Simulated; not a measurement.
# PbF6ZnAgBiLi2, r2SCAN: a self-consistent calculation at fixed positions

Program: an electronic-structure code (development build), plane waves with its own PAW datasets. The cell is a stack of two films. It was generated, and needn't be a real material.

## Input

Lengths are in Å, energies in eV and positions fractional. Keys for the starting density, mixing and convergence are left out.

```yaml
crystal:
  lattice:
    - [4.890769, -0.039441, -0.041682]
    - [2.411226, 4.354461, -0.046211]
    - [-0.07403, -0.052028, 8.690363]
  atoms:
    - { symbol: Pb, position: [0.889219, 0.333519, 0.082697] }
    - { symbol: F, position: [0.568012, 0.358361, 0.223245] }
    - { symbol: F, position: [0.18555, 0.014084, 0.221481] }
    - { symbol: F, position: [0.923038, 0.64595, 0.227104] }
    - { symbol: F, position: [0.910105, 0.978199, 0.499751] }
    - { symbol: F, position: [0.252174, 0.338557, 0.503022] }
    - { symbol: F, position: [0.512403, 0.676531, 0.497433] }
    - { symbol: Zn, position: [0.210043, 0.679814, 0.369632] }
    - { symbol: Ag, position: [0.468701, 0.130467, 0.933507] }
    - { symbol: Bi, position: [0.448479, 0.143796, 0.643042] }
    - { symbol: Li, position: [0.102542, 0.790789, 0.841196] }
    - { symbol: Li, position: [0.770373, 0.483766, 0.721648] }
kpoints:
  mp_grid: { grid: [4, 4, 2], shift: [0.5, 0.0, 0.5] }
magnetization:
  spin_polarized: false
scf:
  occupations: { method: fermi_dirac }
  lower_state_search: "off"
hamiltonian:
  pseudopotentials: { kind: paw }
  xc: r2scan
basis:
  ecutwfc: 500
```

## Result

- Free energy: -40524.5527 eV per cell, -3377.0461 eV per atom (its zero depends on the PAW datasets)
- Energy extrapolated to zero smearing: -40524.4891 eV per cell
- Valence electrons: 108
- k-points at the start of the run: 16
- Spin: not polarised

Electrons near each atom are the smooth valence density's integral over a sphere (radii in Å: Pb 1.40, F 0.96, Zn 1.40, Ag 1.40, Bi 1.40, Li 1.40). The spheres may overlap, only waves up to 11 Å⁻¹ are summed, and the values aren't ionic charges.

| Atom | Electrons |
|---|---|
| Pb 1 | 12.39 |
| F 2 | 6.79 |
| F 3 | 6.80 |
| F 4 | 6.78 |
| F 5 | 6.74 |
| F 6 | 7.23 |
| F 7 | 6.76 |
| Zn 8 | 12.11 |
| Ag 9 | 18.15 |
| Bi 10 | 14.29 |
| Li 11 | 2.48 |
| Li 12 | 2.57 |

Long-wave Fourier components of the smooth valence density, as its integral over the cell times exp(-iG·r), in electrons:

| h k l | d, Å | Re | Im |
|---|---|---|---|
| 0 0 1 | 8.689 | -4.84 | -11.9 |
| 0 1 0 | 4.373 | 5.05 | -16.8 |
| 0 0 2 | 4.345 | 10.2 | -2.26 |
| 1 0 0 | 4.298 | -11.9 | -11.1 |
| 1 1 0 | 4.239 | -6.53 | 11.3 |
| 0 1 -1 | 3.925 | -6.65 | -32.3 |
| 0 1 1 | 3.888 | 15.5 | -4.30 |
| 1 0 -1 | 3.866 | 0.40 | 30.5 |
| 1 1 -1 | 3.841 | -2.60 | 9.75 |
| 1 0 1 | 3.838 | -1.91 | -7.24 |
| 1 1 1 | 3.779 | -17.3 | -25.7 |
| 0 1 -2 | 3.101 | 20.7 | -10.4 |
| 1 0 -2 | 3.070 | -20.1 | 3.12 |
| 1 1 -2 | 3.066 | 9.43 | -2.23 |

This state isn't known to be the ground state.
